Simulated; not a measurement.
# K2Gd2S4, PBE: a self-consistent calculation at fixed positions

Program: an electronic-structure code (development build), plane waves with its own PAW datasets. The cell matches entry 4004087 of the Crystallography Open Database, at 1.012 times its volume per atom.

## Input

Lengths are in Å, energies in eV and positions fractional. Keys for the starting density, mixing and convergence are left out.

```yaml
crystal:
  lattice:
    - [0.0, 2.36366564, 14.67183351]
    - [4.09399999, 0.0, 0.0]
    - [0.0, -2.36366564, 7.33591675]
  atoms:
    - { symbol: K, position: [0.0, 0.0, 0.0] }
    - { symbol: K, position: [0.5, 0.5, 0.0] }
    - { symbol: Gd, position: [0.0, 0.5, 0.5], spin: 7.0 }
    - { symbol: Gd, position: [0.5, 0.0, 0.5], spin: -7.0 }
    - { symbol: S, position: [0.2416, 0.0, 0.2416] }
    - { symbol: S, position: [0.7416, 0.5, 0.2416] }
    - { symbol: S, position: [0.2584, 0.5, 0.7584] }
    - { symbol: S, position: [0.7584, 0.0, 0.7584] }
kpoints:
  mp_grid: { grid: [3, 5, 5], shift: [0.5, 0.0, 0.0] }
magnetization:
  spin_polarized: true
scf:
  occupations: { method: methfessel_paxton, width: 0.0405 }
hamiltonian:
  pseudopotentials: { kind: paw }
  xc: pbe
basis:
  ecutwfc: 420
```

## Result

- Free energy: -25363.0759 eV per cell, -3170.3845 eV per atom (its zero depends on the PAW datasets)
- Energy extrapolated to zero smearing: -25363.0759 eV per cell
- Valence electrons: 78
- k-points at the start of the run: 24
- Spin: collinear
- Total spin moment of the cell: about 0.0 μB

Electrons near each atom are the smooth valence density's integral over a sphere (radii in Å: K 1.40, Gd 1.40, S 1.32). The spheres may overlap, only waves up to 11 Å⁻¹ are summed, and the values aren't ionic charges. The spin moments are the program's own, from other spheres that don't overlap.

| Atom | Electrons | Spin moment, μB |
|---|---|---|
| K 1 | 7.88 | 0.00 |
| K 2 | 7.88 | 0.00 |
| Gd 3 | 15.57 | 6.91 |
| Gd 4 | 15.57 | -6.91 |
| S 5 | 5.34 | 0.00 |
| S 6 | 5.34 | 0.00 |
| S 7 | 5.34 | 0.00 |
| S 8 | 5.34 | 0.00 |

Long-wave Fourier components of the smooth valence density, as its integral over the cell times exp(-iG·r), in electrons:

| h k l | d, Å | Re | Im |
|---|---|---|---|
| 2 0 1 | 7.336 | -19.4 | 0.00 |
| 4 0 2 | 3.668 | 22.2 | 0.00 |
| 1 1 0 | 3.500 | -11.1 | 0.00 |
| 1 -1 0 | 3.500 | -11.1 | 0.00 |
| 0 0 1 | 3.500 | -11.1 | 0.00 |
| 1 1 1 | 3.375 | 21.0 | 0.00 |
| 1 -1 1 | 3.375 | 21.0 | 0.00 |
| 2 0 0 | 3.375 | 21.0 | 0.00 |
| 3 1 1 | 2.980 | 41.1 | 0.00 |
| 3 -1 1 | 2.980 | 41.1 | 0.00 |
| 2 0 2 | 2.980 | 41.1 | 0.00 |
| 3 1 2 | 2.761 | -7.50 | 0.00 |
| 3 -1 2 | 2.761 | -7.50 | 0.00 |
| 4 0 1 | 2.761 | -7.51 | 0.00 |

This state isn't known to be the ground state.
